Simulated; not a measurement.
# Nb2S2C, r2SCAN: a self-consistent calculation at fixed positions

Program: an electronic-structure code (development build), plane waves with its own PAW datasets. The cell is strained, with displaced atoms. It was generated, and needn't be a real material.

## Input

Lengths are in Å, energies in eV and positions fractional. Keys for the starting density, mixing and convergence are left out.

```yaml
crystal:
  lattice:
    - [3.320265, -0.085702, -0.009788]
    - [-1.734353, 2.880428, 0.061335]
    - [-0.02559, 0.170397, 8.603104]
  atoms:
    - { symbol: Nb, position: [0.350139, 0.76094, 0.147363] }
    - { symbol: Nb, position: [0.712148, 0.383813, 0.863952] }
    - { symbol: S, position: [0.376477, 0.764317, 0.692827] }
    - { symbol: S, position: [0.642324, 0.266795, 0.377957] }
    - { symbol: C, position: [0.013939, 0.047527, 0.989086] }
kpoints:
  mp_grid: { grid: [6, 6, 2], shift: [0.0, 0.5, 0.0] }
magnetization:
  spin_polarized: false
scf:
  occupations: { method: methfessel_paxton, width: 0.1658 }
  lower_state_search: "off"
hamiltonian:
  pseudopotentials: { kind: paw }
  xc: r2scan
basis:
  ecutwfc: 500
```

## Result

- Free energy: -11194.1603 eV per cell, -2238.8321 eV per atom (its zero depends on the PAW datasets)
- Energy extrapolated to zero smearing: -11194.1592 eV per cell
- Valence electrons: 42
- k-points at the start of the run: 36
- Spin: not polarised

Electrons near each atom are the smooth valence density's integral over a sphere (radii in Å: Nb 1.40, S 1.32, C 1.06). The spheres may overlap, only waves up to 11 Å⁻¹ are summed, and the values aren't ionic charges.

| Atom | Electrons |
|---|---|
| Nb 1 | 11.26 |
| Nb 2 | 11.76 |
| S 3 | 5.60 |
| S 4 | 5.18 |
| C 5 | 3.97 |

Long-wave Fourier components of the smooth valence density, as the integral over the cell of the density times exp(-iG·r), in electrons:

| h k l | d, Å | Re | Im |
|---|---|---|---|
| 0 0 1 | 8.598 | 12.7 | 1.04 |
| 0 0 2 | 4.299 | -3.53 | 2.12 |
| 1 -1 0 | 2.929 | -10.1 | -1.95 |
| 0 0 3 | 2.866 | -5.25 | -1.30 |
| 0 1 0 | 2.833 | -2.11 | 1.41 |
| 1 0 0 | 2.800 | -5.98 | 1.01 |
| 1 -1 -1 | 2.794 | -5.38 | -2.13 |
| 1 -1 1 | 2.752 | 2.89 | 1.01 |
| 0 1 1 | 2.723 | 3.76 | -2.18 |
| 1 0 1 | 2.675 | -5.00 | 1.44 |
| 0 1 -1 | 2.660 | -4.70 | 4.21 |
| 1 0 -1 | 2.650 | 5.99 | -1.23 |
| 1 -1 -2 | 2.449 | -4.60 | -2.30 |
| 0 1 2 | 2.410 | 12.9 | -6.82 |

This state isn't known to be the ground state.
